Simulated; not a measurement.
# K2OsCl6, PBE: a self-consistent calculation at fixed positions

Program: an electronic-structure code (development build), plane waves with its own PAW datasets. The cell is strained, with displaced atoms. It was generated, and needn't be a real material.

## Input

Lengths are in Å, energies in eV and positions fractional. Keys for the starting density, mixing and convergence are left out.

```yaml
crystal:
  lattice:
    - [-0.036673, 4.806856, 4.809059]
    - [4.773291, -0.032865, 4.805251]
    - [4.736647, 4.766404, 0.003779]
  atoms:
    - { symbol: K, position: [0.24813, 0.265748, 0.226776] }
    - { symbol: K, position: [0.755052, 0.737299, 0.753959] }
    - { symbol: Os, position: [0.994574, 0.973834, 0.013528] }
    - { symbol: Cl, position: [0.775687, 0.25215, 0.241414] }
    - { symbol: Cl, position: [0.229865, 0.7385, 0.258308] }
    - { symbol: Cl, position: [0.245831, 0.757235, 0.751042] }
    - { symbol: Cl, position: [0.762105, 0.235628, 0.757791] }
    - { symbol: Cl, position: [0.226651, 0.246609, 0.764086] }
    - { symbol: Cl, position: [0.717623, 0.761758, 0.268773] }
kpoints:
  mp_grid: { grid: [3, 3, 3], shift: [0.5, 0.0, 0.0] }
magnetization:
  spin_polarized: false
scf:
  occupations: { method: fermi_dirac }
  lower_state_search: "off"
hamiltonian:
  pseudopotentials: { kind: paw }
  xc: pbe
basis:
  ecutwfc: 420
```

## Result

- Free energy: -20947.0497 eV per cell, -2327.4500 eV per atom (its zero depends on the PAW datasets)
- Energy extrapolated to zero smearing: -20946.9111 eV per cell
- Valence electrons: 76
- k-points at the start of the run: 14
- Spin: not polarised

Electrons near each atom are the smooth valence density's integral over a sphere (radii in Å: K 1.40, Os 1.40, Cl 1.28). The spheres may overlap, only waves up to 11 Å⁻¹ are summed, and the values aren't ionic charges.

| Atom | Electrons |
|---|---|
| K 1 | 7.81 |
| K 2 | 7.81 |
| Os 3 | 14.83 |
| Cl 4 | 6.22 |
| Cl 5 | 6.27 |
| Cl 6 | 6.27 |
| Cl 7 | 6.25 |
| Cl 8 | 6.22 |
| Cl 9 | 6.24 |

Long-wave Fourier components of the smooth valence density, as the integral over the cell of the density times exp(-iG·r), in electrons:

| h k l | d, Å | Re | Im |
|---|---|---|---|
| 1 0 0 | 5.567 | 15.4 | 0.37 |
| 0 1 0 | 5.561 | 12.6 | 2.06 |
| 1 1 1 | 5.510 | 13.7 | 1.53 |
| 0 0 1 | 5.504 | 14.5 | -1.01 |
| 1 1 0 | 4.805 | 9.20 | 1.25 |
| 1 0 1 | 4.803 | 9.58 | -0.76 |
| 0 1 1 | 4.773 | 9.34 | -0.69 |
| 1 -1 0 | 3.412 | 12.7 | 1.06 |
| 2 1 1 | 3.400 | 13.0 | -1.76 |
| 0 1 -1 | 3.394 | 12.4 | -0.41 |
| 1 2 1 | 3.386 | 12.4 | 4.93 |
| 1 0 -1 | 3.386 | 13.1 | -0.50 |
| 1 1 2 | 3.360 | 12.7 | 1.32 |
| 2 0 1 | 2.908 | 6.83 | -0.39 |

This state isn't known to be the ground state.
